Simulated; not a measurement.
# PbO3Ni, a composed functional: a self-consistent calculation at fixed positions

Program: an electronic-structure code (development build), plane waves with its own PAW datasets. The cell is a known structure type with other elements put in, at an estimated volume. It was generated, and needn't be a real material.

## Input

Lengths are in Å, energies in eV and positions fractional. Keys for the starting density, mixing and convergence are left out.

```yaml
crystal:
  lattice:
    - [2.816316, 2.819663, 0.0]
    - [2.816316, -2.819663, 0.0]
    - [0.0, 0.0, -3.953361]
  atoms:
    - { symbol: Pb, position: [0.0, 0.0, 0.0] }
    - { symbol: O, position: [0.482, 0.038, 0.5] }
    - { symbol: O, position: [0.962, 0.518, 0.5] }
    - { symbol: O, position: [0.48, 0.52, 0.0] }
    - { symbol: Ni, position: [0.469, 0.531, 0.5], spin: 2.0 }
kpoints:
  mp_grid: { grid: [5, 5, 5], shift: [0, 0, 0] }
magnetization:
  spin_polarized: true
scf:
  occupations: { method: fermi_dirac }
hamiltonian:
  pseudopotentials: { kind: paw }
  xc: { exchange: pbe, correlation: pbe, exx: { coeff: 0.193 } }
basis:
  ecutwfc: 420
```

## Result

- Free energy: -19442.1239 eV per cell, -3888.4248 eV per atom (its zero depends on the PAW datasets)
- Energy extrapolated to zero smearing: -19442.1137 eV per cell
- Valence electrons: 50
- k-points at the start of the run: 27
- Spin: collinear
- Total spin moment of the cell: about 0.0 μB

Electrons near each atom are the smooth valence density's integral over a sphere (radii in Å: Pb 1.40, O 0.95, Ni 1.38). The spheres may overlap, only waves up to 11 Å⁻¹ are summed, and the values aren't ionic charges. The spin moments are the program's own, from other spheres that don't overlap.

| Atom | Electrons | Spin moment, μB |
|---|---|---|
| Pb 1 | 11.65 | -0.08 |
| O 2 | 5.55 | -0.34 |
| O 3 | 5.55 | -0.34 |
| O 4 | 5.56 | -0.33 |
| Ni 5 | 17.91 | 1.09 |

Long-wave Fourier components of the smooth valence density, as the integral over the cell of the density times exp(-iG·r), in electrons:

| h k l | d, Å | Re | Im |
|---|---|---|---|
| 0 1 0 | 3.985 | -10.4 | 2.88 |
| 1 0 0 | 3.985 | -10.4 | -2.88 |
| 0 0 1 | 3.953 | -10.6 | 0.00 |
| 1 -1 0 | 2.820 | 15.0 | 3.03 |
| 1 1 0 | 2.816 | 15.6 | 0.00 |
| 1 0 1 | 2.807 | 15.4 | 1.44 |
| 1 0 -1 | 2.807 | 15.4 | 1.44 |
| 0 1 1 | 2.807 | 15.4 | -1.44 |
| 0 1 -1 | 2.807 | 15.4 | -1.44 |
| 1 -1 1 | 2.296 | 4.80 | -1.06 |
| 1 -1 -1 | 2.296 | 4.80 | -1.06 |
| 1 1 1 | 2.294 | 4.42 | 0.00 |
| 1 1 -1 | 2.294 | 4.42 | 0.00 |
| 0 2 0 | 1.993 | 22.2 | -6.71 |

This state isn't known to be the ground state.
